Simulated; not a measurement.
# Pd2Co2O4CuZn, PBE: a self-consistent calculation at fixed positions

Program: an electronic-structure code (development build), plane waves with its own PAW datasets. The cell is a stack of two films. It was generated, and needn't be a real material.

## Input

Lengths are in Å, energies in eV and positions fractional. Keys for the starting density, mixing and convergence are left out.

```yaml
crystal:
  lattice:
    - [2.868258, 0.06201, 0.021577]
    - [0.762607, 2.754476, -0.029002]
    - [0.108846, -0.185236, 14.779033]
  atoms:
    - { symbol: Pd, position: [0.510422, 0.784911, 0.301815] }
    - { symbol: Pd, position: [0.195729, 0.460249, 0.671502] }
    - { symbol: Co, position: [0.220235, 0.453131, 0.118213] }
    - { symbol: Co, position: [0.847061, 0.118516, 0.486696] }
    - { symbol: O, position: [0.865695, 0.134644, 0.067596] }
    - { symbol: O, position: [0.534701, 0.77761, 0.428803] }
    - { symbol: O, position: [0.539915, 0.767637, 0.185637] }
    - { symbol: O, position: [0.195196, 0.445516, 0.553468] }
    - { symbol: Cu, position: [0.711673, 0.824869, 0.931768] }
    - { symbol: Zn, position: [0.203366, 0.345615, 0.821207] }
kpoints:
  mp_grid: { grid: [7, 7, 2], shift: [0.5, 0.5, 0.5] }
magnetization:
  spin_polarized: false
scf:
  occupations: { method: fermi_dirac }
  lower_state_search: "off"
hamiltonian:
  pseudopotentials: { kind: paw }
  xc: pbe
basis:
  ecutwfc: 420
```

## Result

- Free energy: -36403.6363 eV per cell, -3640.3636 eV per atom (its zero depends on the PAW datasets)
- Energy extrapolated to zero smearing: -36403.5245 eV per cell
- Valence electrons: 125
- k-points at the start of the run: 49
- Spin: not polarised

Electrons near each atom are the smooth valence density's integral over a sphere (radii in Å: Pd 1.40, Co 1.39, O 0.95, Cu 1.40, Zn 1.40). The spheres may overlap, only waves up to 11 Å⁻¹ are summed, and the values aren't ionic charges.

| Atom | Electrons |
|---|---|
| Pd 1 | 18.13 |
| Pd 2 | 17.86 |
| Co 3 | 17.94 |
| Co 4 | 17.65 |
| O 5 | 5.71 |
| O 6 | 5.81 |
| O 7 | 5.89 |
| O 8 | 5.83 |
| Cu 9 | 18.34 |
| Zn 10 | 11.50 |

Long-wave Fourier components of the smooth valence density, as its integral over the cell times exp(-iG·r), in electrons:

| h k l | d, Å | Re | Im |
|---|---|---|---|
| 0 0 1 | 14.774 | 0.60 | -3.96 |
| 0 0 2 | 7.387 | 7.41 | -2.22 |
| 0 0 3 | 4.925 | -8.75 | 1.56 |
| 0 0 4 | 3.693 | -7.33 | 8.18 |
| 0 0 5 | 2.955 | -37.1 | -0.57 |
| 1 0 0 | 2.747 | -2.91 | -4.34 |
| 0 1 0 | 2.737 | -8.86 | 5.72 |
| 1 0 1 | 2.711 | 5.28 | 17.7 |
| 0 1 -1 | 2.703 | -18.0 | 17.1 |
| 1 0 -1 | 2.691 | -9.61 | -15.2 |
| 0 1 1 | 2.679 | 10.8 | -0.51 |
| 1 0 2 | 2.593 | -13.1 | 11.5 |
| 0 1 -2 | 2.588 | 34.3 | -29.6 |
| 1 0 -2 | 2.557 | 37.5 | 38.5 |

This state isn't known to be the ground state.
